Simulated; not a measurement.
# Cu2O4Ca4Br4, a composed functional: a self-consistent calculation at fixed positions

Program: an electronic-structure code (development build), plane waves with its own PAW datasets. The cell is strained, with displaced atoms. It was generated, and needn't be a real material.

## Input

Lengths are in Å, energies in eV and positions fractional. Keys for the starting density, mixing and convergence are left out.

```yaml
crystal:
  lattice:
    - [0.062864, 7.734638, 0.014876]
    - [3.8497, 0.031432, -0.001739]
    - [1.944441, 1.932807, -8.531661]
  atoms:
    - { symbol: Cu, position: [0.010581, 0.001416, 0.001933] }
    - { symbol: Cu, position: [0.512886, 0.971107, 0.992208] }
    - { symbol: O, position: [0.228347, 0.041251, 0.002943] }
    - { symbol: O, position: [0.756223, 0.031954, 0.982624] }
    - { symbol: O, position: [0.006685, 0.578807, 0.992632] }
    - { symbol: O, position: [0.499875, 0.533126, 0.98788] }
    - { symbol: Ca, position: [0.181919, 0.41346, 0.207008] }
    - { symbol: Ca, position: [0.726308, 0.38885, 0.160441] }
    - { symbol: Ca, position: [0.296399, 0.623343, 0.850011] }
    - { symbol: Ca, position: [0.779875, 0.572906, 0.82848] }
    - { symbol: Br, position: [0.08769, 0.18308, 0.655346] }
    - { symbol: Br, position: [0.571654, 0.158891, 0.660409] }
    - { symbol: Br, position: [0.391796, 0.816327, 0.343887] }
    - { symbol: Br, position: [0.898917, 0.798108, 0.329804] }
kpoints:
  mp_grid: { grid: [3, 5, 2], shift: [0.0, 0.5, 0.0] }
magnetization:
  spin_polarized: false
scf:
  occupations: { method: fermi_dirac }
  lower_state_search: "off"
hamiltonian:
  pseudopotentials: { kind: paw }
  xc: { exchange: { pbe: 0.24, rpw86: 0.76 }, correlation: vwn5 }
basis:
  ecutwfc: 420
```

## Result

- Free energy: -34499.9745 eV per cell, -2464.2839 eV per atom (its zero depends on the PAW datasets)
- Energy extrapolated to zero smearing: -34499.9298 eV per cell
- Valence electrons: 130
- k-points at the start of the run: 16
- Spin: not polarised

Electrons near each atom are the smooth valence density's integral over a sphere (radii in Å: Cu 1.40, O 0.95, Ca 1.40, Br 1.40). The spheres may overlap, only waves up to 11 Å⁻¹ are summed, and the values aren't ionic charges.

| Atom | Electrons |
|---|---|
| Cu 1 | 20.28 |
| Cu 2 | 19.51 |
| O 3 | 5.83 |
| O 4 | 5.79 |
| O 5 | 5.87 |
| O 6 | 5.85 |
| Ca 7 | 8.46 |
| Ca 8 | 8.56 |
| Ca 9 | 8.70 |
| Ca 10 | 8.61 |
| Br 11 | 6.16 |
| Br 12 | 6.17 |
| Br 13 | 6.15 |
| Br 14 | 6.22 |

Long-wave Fourier components of the smooth valence density, as its integral over the cell times exp(-iG·r), in electrons:

| h k l | d, Å | Re | Im |
|---|---|---|---|
| 0 0 1 | 8.534 | 63.1 | 0.76 |
| 1 0 0 | 7.549 | 2.31 | 0.14 |
| 1 0 1 | 6.385 | -0.64 | -2.39 |
| 1 0 -1 | 5.128 | 2.33 | 6.56 |
| 0 0 2 | 4.267 | 30.6 | 5.72 |
| 1 0 2 | 4.118 | 0.67 | -3.42 |
| 2 0 0 | 3.775 | 15.5 | -5.81 |
| 2 0 1 | 3.768 | 18.2 | -3.14 |
| 0 1 1 | 3.756 | 17.3 | 6.67 |
| 0 1 0 | 3.754 | 17.1 | 4.23 |
| 1 1 1 | 3.451 | 5.57 | -1.76 |
| 1 0 -2 | 3.411 | -3.05 | 3.89 |
| 1 -1 0 | 3.406 | -2.25 | 2.36 |
| 1 1 0 | 3.319 | 1.26 | -3.87 |

This state isn't known to be the ground state.
